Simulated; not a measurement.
# Al6Ni4La2, a composed functional: a self-consistent calculation at fixed positions

Program: an electronic-structure code (development build), plane waves with its own PAW datasets. The cell is a slab in vacuum. It was generated, and needn't be a real material.

## Input

Lengths are in Å, energies in eV and positions fractional. Keys for the starting density, mixing and convergence are left out.

```yaml
crystal:
  lattice:
    - [5.119493, 0.0, 0.0]
    - [0.167864, 7.834499, 0.0]
    - [0.0, 0.0, 20.1307252]
  atoms:
    - { symbol: Al, position: [0.752872, 0.184454, 0.42318737] }
    - { symbol: Al, position: [0.248234, 0.116842, 0.47607284] }
    - { symbol: Al, position: [0.248954, 0.621634, 0.42224013] }
    - { symbol: Al, position: [0.750174, 0.683696, 0.47706098] }
    - { symbol: Ni, position: [0.003037, 0.898839, 0.42555547] }
    - { symbol: Ni, position: [0.500875, 0.405029, 0.47514497] }
    - { symbol: Ni, position: [0.999808, 0.401389, 0.47375281] }
    - { symbol: Ni, position: [0.502189, 0.903146, 0.42486944] }
    - { symbol: Al, position: [0.735048, 0.46011, 0.5748715] }
    - { symbol: Al, position: [0.248407, 0.3397, 0.57347217] }
    - { symbol: La, position: [0.743202, 0.053949, 0.57775987] }
    - { symbol: La, position: [0.255637, 0.74873, 0.57537024] }
kpoints:
  mp_grid: { grid: [4, 3, 1], shift: [0.5, 0.5, 0.0] }
magnetization:
  spin_polarized: false
scf:
  occupations: { method: fermi_dirac }
  lower_state_search: "off"
hamiltonian:
  pseudopotentials: { kind: paw }
  xc: { exchange: { pbe: 0.32, slater: 0.68 }, correlation: pbe }
efield:
  axis: 3
  dipole_correction: true
basis:
  ecutwfc: 420
```

## Result

- Free energy: -38339.9516 eV per cell, -3194.9960 eV per atom (its zero depends on the PAW datasets)
- Energy extrapolated to zero smearing: -38339.7767 eV per cell
- Valence electrons: 112
- k-points at the start of the run: 6
- Spin: not polarised

Electrons near each atom are the smooth valence density's integral over a sphere (radii in Å: Al 1.40, Ni 1.38, La 1.40). The spheres may overlap, only waves up to 11 Å⁻¹ are summed, and the values aren't ionic charges.

| Atom | Electrons |
|---|---|
| Al 1 | 2.12 |
| Al 2 | 2.30 |
| Al 3 | 2.13 |
| Al 4 | 2.31 |
| Ni 5 | 17.65 |
| Ni 6 | 17.92 |
| Ni 7 | 17.90 |
| Ni 8 | 17.63 |
| Al 9 | 2.16 |
| Al 10 | 2.16 |
| La 11 | 8.20 |
| La 12 | 8.20 |

Long-wave Fourier components of the smooth valence density, as its integral over the cell times exp(-iG·r), in electrons:

| h k l | d, Å | Re | Im |
|---|---|---|---|
| 0 0 1 | 20.131 | -102 | -13.0 |
| 0 0 2 | 10.065 | 76.4 | 24.8 |
| 0 1 0 | 7.835 | 4.66 | 3.89 |
| 0 1 1 | 7.301 | 2.81 | -7.29 |
| 0 1 -1 | 7.301 | -5.74 | 4.00 |
| 0 0 3 | 6.710 | -43.2 | -33.7 |
| 0 1 2 | 6.182 | -14.0 | 4.74 |
| 0 1 -2 | 6.182 | -0.21 | -13.5 |
| 1 0 0 | 5.118 | -0.66 | 0.01 |
| 0 1 3 | 5.096 | 25.2 | 3.38 |
| 0 1 -3 | 5.096 | 11.6 | 21.4 |
| 0 0 4 | 5.033 | 12.1 | 38.0 |
| 1 0 1 | 4.960 | 0.43 | -0.40 |
| 1 0 -1 | 4.960 | 0.71 | 0.46 |

This state isn't known to be the ground state.
